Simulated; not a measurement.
# Co3S2C2, r2SCAN: a self-consistent calculation at fixed positions

Program: an electronic-structure code (development build), plane waves with its own PAW datasets. The cell is a known structure type with other elements put in, at an estimated volume. It was generated, and needn't be a real material.

## Input

Lengths are in Å, energies in eV and positions fractional. Keys for the starting density, mixing and convergence are left out.

```yaml
crystal:
  lattice:
    - [2.354755, 4.078551, 0.0]
    - [-2.354755, 4.078551, 0.0]
    - [0.0, -2.719031, 3.846618]
  atoms:
    - { symbol: Co, position: [0.0, 0.0, 0.5] }
    - { symbol: Co, position: [0.5, 0.0, 0.5] }
    - { symbol: Co, position: [0.0, 0.5, 0.5] }
    - { symbol: S, position: [0.283, 0.283, 0.849] }
    - { symbol: S, position: [0.717, 0.717, 0.151] }
    - { symbol: C, position: [0.5, 0.5, 0.5] }
    - { symbol: C, position: [0.0, 0.0, 0.0] }
kpoints:
  mp_grid: { grid: [5, 5, 5], shift: [0.0, 0.0, 0.0] }
magnetization:
  spin_polarized: false
scf:
  occupations: { method: fermi_dirac }
  lower_state_search: "off"
hamiltonian:
  pseudopotentials: { kind: paw }
  xc: r2scan
basis:
  ecutwfc: 500
```

## Result

- Free energy: -17698.6418 eV per cell, -2528.3774 eV per atom (its zero depends on the PAW datasets)
- Energy extrapolated to zero smearing: -17698.5815 eV per cell
- Valence electrons: 71
- k-points at the start of the run: 19
- Spin: not polarised

Electrons near each atom are the smooth valence density's integral over a sphere (radii in Å: Co 1.39, S 1.32, C 1.06). The spheres may overlap, only waves up to 11 Å⁻¹ are summed, and the values aren't ionic charges.

| Atom | Electrons |
|---|---|
| Co 1 | 18.07 |
| Co 2 | 18.07 |
| Co 3 | 18.07 |
| S 4 | 6.57 |
| S 5 | 6.57 |
| C 6 | 3.32 |
| C 7 | 3.30 |

Long-wave Fourier components of the smooth valence density, as its integral over the cell times exp(-iG·r), in electrons:

| h k l | d, Å | Re | Im |
|---|---|---|---|
| 0 0 1 | 3.847 | -37.8 | 0.00 |
| 1 0 0 | 3.845 | 12.5 | 0.00 |
| 0 1 0 | 3.845 | 12.5 | 0.00 |
| 1 1 -1 | 3.845 | 12.5 | 0.00 |
| 1 0 -1 | 3.330 | -13.9 | 0.00 |
| 1 1 0 | 3.330 | -13.9 | 0.00 |
| 0 1 -1 | 3.330 | -13.9 | 0.00 |
| 1 0 1 | 2.355 | -5.64 | 0.00 |
| 0 1 1 | 2.355 | -5.64 | 0.00 |
| 1 1 -2 | 2.355 | -5.64 | 0.00 |
| 2 1 -1 | 2.355 | -4.79 | 0.00 |
| 1 -1 0 | 2.355 | -4.79 | 0.00 |
| 1 2 -1 | 2.355 | -4.79 | 0.00 |
| 1 0 -2 | 2.009 | 8.27 | 0.00 |

This state isn't known to be the ground state.
